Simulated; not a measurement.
# Ir4Y2, revPBE: a self-consistent calculation at fixed positions

Program: an electronic-structure code (development build), plane waves with its own PAW datasets. The cell is a known structure type with other elements put in, then strained and with its atoms displaced. It was generated, and needn't be a real material.

## Input

Lengths are in Å, energies in eV and positions fractional. Keys for the starting density, mixing and convergence are left out.

```yaml
crystal:
  lattice:
    - [-2.311949, 3.45268, 3.756929]
    - [4.510098, -0.00599, -0.061477]
    - [2.302367, 3.555256, -3.859371]
  atoms:
    - { symbol: Ir, position: [0.224938, 0.166927, 0.891075] }
    - { symbol: Ir, position: [0.617, 0.164796, 0.298169] }
    - { symbol: Ir, position: [0.779033, 0.839867, 0.115036] }
    - { symbol: Ir, position: [0.386888, 0.843674, 0.704753] }
    - { symbol: "Y", position: [0.796441, 0.551309, 0.704474] }
    - { symbol: "Y", position: [0.212757, 0.458842, 0.287672] }
kpoints:
  mp_grid: { grid: [4, 5, 4], shift: [0.0, 0.0, 0.0] }
magnetization:
  spin_polarized: true
  magnetic_field: 109.64
scf:
  occupations: { method: fermi_dirac }
hamiltonian:
  pseudopotentials: { kind: paw }
  xc: revpbe
basis:
  ecutwfc: 420
```

## Result

- Free energy: -55489.8871 eV per cell, -9248.3145 eV per atom (its zero depends on the PAW datasets)
- Energy extrapolated to zero smearing: -55489.7731 eV per cell
- Valence electrons: 90
- k-points at the start of the run: 42
- Spin: collinear
- Total spin moment of the cell: about 0.1 μB

Electrons near each atom are the smooth valence density's integral over a sphere (radii in Å: Ir 1.40, Y 1.40). The spheres may overlap, only waves up to 11 Å⁻¹ are summed, and the values aren't ionic charges. The spin moments are the program's own, from other spheres that don't overlap.

| Atom | Electrons | Spin moment, μB |
|---|---|---|
| Ir 1 | 15.96 | 0.03 |
| Ir 2 | 16.04 | 0.03 |
| Ir 3 | 15.97 | 0.03 |
| Ir 4 | 16.03 | 0.03 |
| Y 5 | 8.88 | 0.00 |
| Y 6 | 8.89 | 0.00 |

Long-wave Fourier components of the smooth valence density, as its integral over the cell times exp(-iG·r), in electrons:

| h k l | d, Å | Re | Im |
|---|---|---|---|
| 0 0 1 | 5.212 | 9.06 | -0.45 |
| 1 0 0 | 5.063 | -11.9 | 0.07 |
| 1 -1 -1 | 3.919 | 11.9 | 0.94 |
| 0 1 0 | 3.825 | 12.6 | -0.20 |
| 1 -1 0 | 3.797 | -0.30 | -0.13 |
| 0 1 1 | 3.786 | -0.76 | -0.09 |
| 1 0 -1 | 3.775 | -10.8 | -0.68 |
| 1 0 1 | 3.503 | 24.4 | -0.92 |
| 1 -1 -2 | 2.727 | 12.1 | -0.01 |
| 2 -1 -1 | 2.687 | -15.7 | 0.03 |
| 0 1 -1 | 2.667 | 13.3 | -0.47 |
| 0 1 2 | 2.628 | 24.9 | -0.82 |
| 1 1 0 | 2.623 | -14.8 | 0.61 |
| 1 -1 1 | 2.606 | 24.5 | 0.06 |

This state isn't known to be the ground state.
